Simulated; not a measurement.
# Sr4H8, a composed functional: a self-consistent calculation at fixed positions

Program: an electronic-structure code (development build), plane waves with its own PAW datasets. The cell matches entry 9009206 of the Crystallography Open Database, at 0.999 times its volume per atom.

## Input

Lengths are in Å, energies in eV and positions fractional. Keys for the starting density, mixing and convergence are left out.

```yaml
crystal:
  lattice:
    - [7.33925648, 0.0, 0.0]
    - [0.0, 6.36075558, 0.0]
    - [0.0, 0.0, 3.87302449]
  atoms:
    - { symbol: Sr, position: [0.01, 0.24, 0.25] }
    - { symbol: Sr, position: [0.99, 0.76, 0.75] }
    - { symbol: Sr, position: [0.51, 0.26, 0.75] }
    - { symbol: Sr, position: [0.49, 0.74, 0.25] }
    - { symbol: H, position: [0.43, 0.24, 0.25] }
    - { symbol: H, position: [0.57, 0.76, 0.75] }
    - { symbol: H, position: [0.93, 0.26, 0.75] }
    - { symbol: H, position: [0.07, 0.74, 0.25] }
    - { symbol: H, position: [0.742, 0.004, 0.25] }
    - { symbol: H, position: [0.258, 0.996, 0.75] }
    - { symbol: H, position: [0.242, 0.496, 0.75] }
    - { symbol: H, position: [0.758, 0.504, 0.25] }
kpoints:
  mp_grid: { grid: [3, 3, 5], shift: [0.5, 0.0, 0.0] }
magnetization:
  spin_polarized: false
scf:
  occupations: { method: gaussian, width: 0.0534 }
  lower_state_search: "off"
hamiltonian:
  pseudopotentials: { kind: paw }
  xc:
    exchange: { pbe: { weight: 1.0, kappa: 0.582, mu: 0.1052 } }
    correlation: pbe
basis:
  ecutwfc: 420
```

## Result

- Free energy: -14014.1363 eV per cell, -1167.8447 eV per atom (its zero depends on the PAW datasets)
- Energy extrapolated to zero smearing: -14014.1363 eV per cell
- Valence electrons: 48
- k-points at the start of the run: 12
- Spin: not polarised

Electrons near each atom are the smooth valence density's integral over a sphere (radii in Å: Sr 1.40, H 0.66). The spheres may overlap, only waves up to 11 Å⁻¹ are summed, and the values aren't ionic charges.

| Atom | Electrons |
|---|---|
| Sr 1 | 8.14 |
| Sr 2 | 8.14 |
| Sr 3 | 8.14 |
| Sr 4 | 8.14 |
| H 5 | 0.69 |
| H 6 | 0.69 |
| H 7 | 0.69 |
| H 8 | 0.69 |
| H 9 | 0.58 |
| H 10 | 0.58 |
| H 11 | 0.58 |
| H 12 | 0.58 |

Long-wave Fourier components of the smooth valence density, as its integral over the cell times exp(-iG·r), in electrons:

| h k l | d, Å | Re | Im |
|---|---|---|---|
| 1 1 0 | 4.807 | 1.32 | 0.00 |
| 1 -1 0 | 4.807 | 1.32 | 0.00 |
| 2 0 0 | 3.670 | 21.3 | 0.00 |
| 1 0 1 | 3.425 | 0.46 | 0.00 |
| 1 0 -1 | 3.425 | -0.46 | 0.00 |
| 0 2 0 | 3.180 | -20.1 | 0.00 |
| 2 1 0 | 3.179 | 0.13 | 0.00 |
| 2 -1 0 | 3.179 | -0.13 | 0.00 |
| 1 1 1 | 3.016 | -15.6 | 0.00 |
| 1 1 -1 | 3.016 | 15.6 | 0.00 |
| 1 -1 1 | 3.016 | 15.6 | 0.00 |
| 1 -1 -1 | 3.016 | -15.6 | 0.00 |
| 1 2 0 | 2.918 | -0.17 | 0.00 |
| 1 -2 0 | 2.918 | 0.17 | 0.00 |

This state isn't known to be the ground state.
